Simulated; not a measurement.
# Sn4Hf4, a composed functional: a self-consistent calculation at fixed positions

Program: an electronic-structure code (development build), plane waves with its own PAW datasets. The cell is a known structure type with other elements put in, at an estimated volume, with no exact symmetry. It was generated, and needn't be a real material.

## Input

Lengths are in Å, energies in eV and positions fractional. Keys for the starting density, mixing and convergence are left out.

```yaml
crystal:
  lattice:
    - [5.65834372, 0.04046774, -0.00667421]
    - [0.04046774, 5.54973906, 0.03467507]
    - [-0.00667421, 0.03467507, 5.62774464]
  atoms:
    - { symbol: Sn, position: [0.722204, 0.874605, 0.85452] }
    - { symbol: Sn, position: [0.626871, 0.199535, 0.394883] }
    - { symbol: Sn, position: [0.345488, 0.542391, 0.141963] }
    - { symbol: Sn, position: [0.116883, 0.276304, 0.716819] }
    - { symbol: Hf, position: [0.162939, 0.142052, 0.1746] }
    - { symbol: Hf, position: [0.289647, 0.832312, 0.682531] }
    - { symbol: Hf, position: [0.671513, 0.404448, 0.862731] }
    - { symbol: Hf, position: [0.826046, 0.627892, 0.314389] }
kpoints:
  mp_grid: { grid: [2, 2, 2], shift: [0, 0, 0] }
magnetization:
  spin_polarized: false
scf:
  occupations: { method: cold, width: 0.0623 }
hamiltonian:
  pseudopotentials: { kind: paw }
  xc: { exchange: pbe, correlation: pbe, exx: { coeff: 0.382 } }
basis:
  ecutwfc: 420
```

## Result

The hybrid ran on the mesh above. Its free energy and density were then corrected to a 3×3×3 mesh, by adding the change that a PBE run showed between the two meshes.

- Free energy: -86988.5312 eV per cell, -10873.5664 eV per atom (its zero depends on the PAW datasets)
- Valence electrons: 160
- k-points at the start of the run: 8
- Spin: not polarised

Electrons near each atom are the smooth valence density's integral over a sphere (radii in Å: Sn 1.40, Hf 1.40). The spheres may overlap, only waves up to 11 Å⁻¹ are summed, and the values aren't ionic charges.

| Atom | Electrons |
|---|---|
| Sn 1 | 12.56 |
| Sn 2 | 12.49 |
| Sn 3 | 12.76 |
| Sn 4 | 12.59 |
| Hf 5 | 24.03 |
| Hf 6 | 23.92 |
| Hf 7 | 24.23 |
| Hf 8 | 23.87 |

Long-wave Fourier components of the smooth valence density, as its integral over the cell times exp(-iG·r), in electrons:

| h k l | d, Å | Re | Im |
|---|---|---|---|
| 1 0 0 | 5.658 | -2.21 | 1.18 |
| 0 0 1 | 5.627 | 9.79 | 1.30 |
| 0 1 0 | 5.549 | -10.4 | -5.74 |
| 1 0 -1 | 3.995 | -5.78 | 16.6 |
| 1 1 0 | 3.991 | 2.51 | -33.5 |
| 1 0 1 | 3.985 | -1.59 | -13.9 |
| 0 1 1 | 3.976 | -15.4 | -4.33 |
| 1 -1 0 | 3.933 | 10.3 | -25.6 |
| 0 1 -1 | 3.927 | 0.10 | -19.6 |
| 1 1 1 | 3.266 | 15.6 | 21.2 |
| 1 1 -1 | 3.244 | -1.36 | -30.2 |
| 1 -1 -1 | 3.240 | 30.5 | 34.6 |
| 1 -1 1 | 3.208 | 13.3 | -20.6 |
| 2 0 0 | 2.829 | -50.4 | -18.1 |

This state isn't known to be the ground state.
